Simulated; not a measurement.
# Pt3Sn, a composed functional: a self-consistent calculation at fixed positions

Program: an electronic-structure code (development build), plane waves with its own PAW datasets. The cell is a known structure type with other elements put in, at an estimated volume. It was generated, and needn't be a real material.

## Input

Lengths are in Å, energies in eV and positions fractional. Keys for the starting density, mixing and convergence are left out.

```yaml
crystal:
  lattice:
    - [3.931653, 0.0, 0.0]
    - [0.0, 3.931653, 0.0]
    - [0.0, 0.0, 3.931653]
  atoms:
    - { symbol: Pt, position: [0.0, 0.5, 0.5] }
    - { symbol: Pt, position: [0.5, 0.0, 0.5] }
    - { symbol: Pt, position: [0.5, 0.5, 0.0] }
    - { symbol: Sn, position: [0.0, 0.0, 0.0] }
kpoints:
  mp_grid: { grid: [5, 5, 5], shift: [0.5, 0.5, 0.5] }
magnetization:
  spin_polarized: false
scf:
  occupations: { method: fermi_dirac }
  lower_state_search: "off"
hamiltonian:
  pseudopotentials: { kind: paw }
  xc: { exchange: r2scan, correlation: pbesol }
basis:
  ecutwfc: 500
```

## Result

- Free energy: -43700.3645 eV per cell, -10925.0911 eV per atom (its zero depends on the PAW datasets)
- Energy extrapolated to zero smearing: -43700.3470 eV per cell
- Valence electrons: 68
- k-points at the start of the run: 10
- Spin: not polarised

Electrons near each atom are the smooth valence density's integral over a sphere (radii in Å: Pt 1.40, Sn 1.40). The spheres may overlap, only waves up to 11 Å⁻¹ are summed, and the values aren't ionic charges.

| Atom | Electrons |
|---|---|
| Pt 1 | 17.28 |
| Pt 2 | 17.28 |
| Pt 3 | 17.28 |
| Sn 4 | 12.49 |

Long-wave Fourier components of the smooth valence density, as its integral over the cell times exp(-iG·r), in electrons:

| h k l | d, Å | Re | Im |
|---|---|---|---|
| 0 0 1 | 3.932 | -3.47 | 0.00 |
| 0 1 0 | 3.932 | -3.47 | 0.00 |
| 1 0 0 | 3.932 | -3.47 | 0.00 |
| 0 1 1 | 2.780 | -2.55 | 0.00 |
| 0 1 -1 | 2.780 | -2.55 | 0.00 |
| 1 0 1 | 2.780 | -2.55 | 0.00 |
| 1 0 -1 | 2.780 | -2.55 | 0.00 |
| 1 1 0 | 2.780 | -2.55 | 0.00 |
| 1 -1 0 | 2.780 | -2.55 | 0.00 |
| 1 1 1 | 2.270 | 29.7 | 0.00 |
| 1 1 -1 | 2.270 | 29.7 | 0.00 |
| 1 -1 1 | 2.270 | 29.7 | 0.00 |
| 1 -1 -1 | 2.270 | 29.7 | 0.00 |
| 0 0 2 | 1.966 | 23.7 | 0.00 |

This state isn't known to be the ground state.
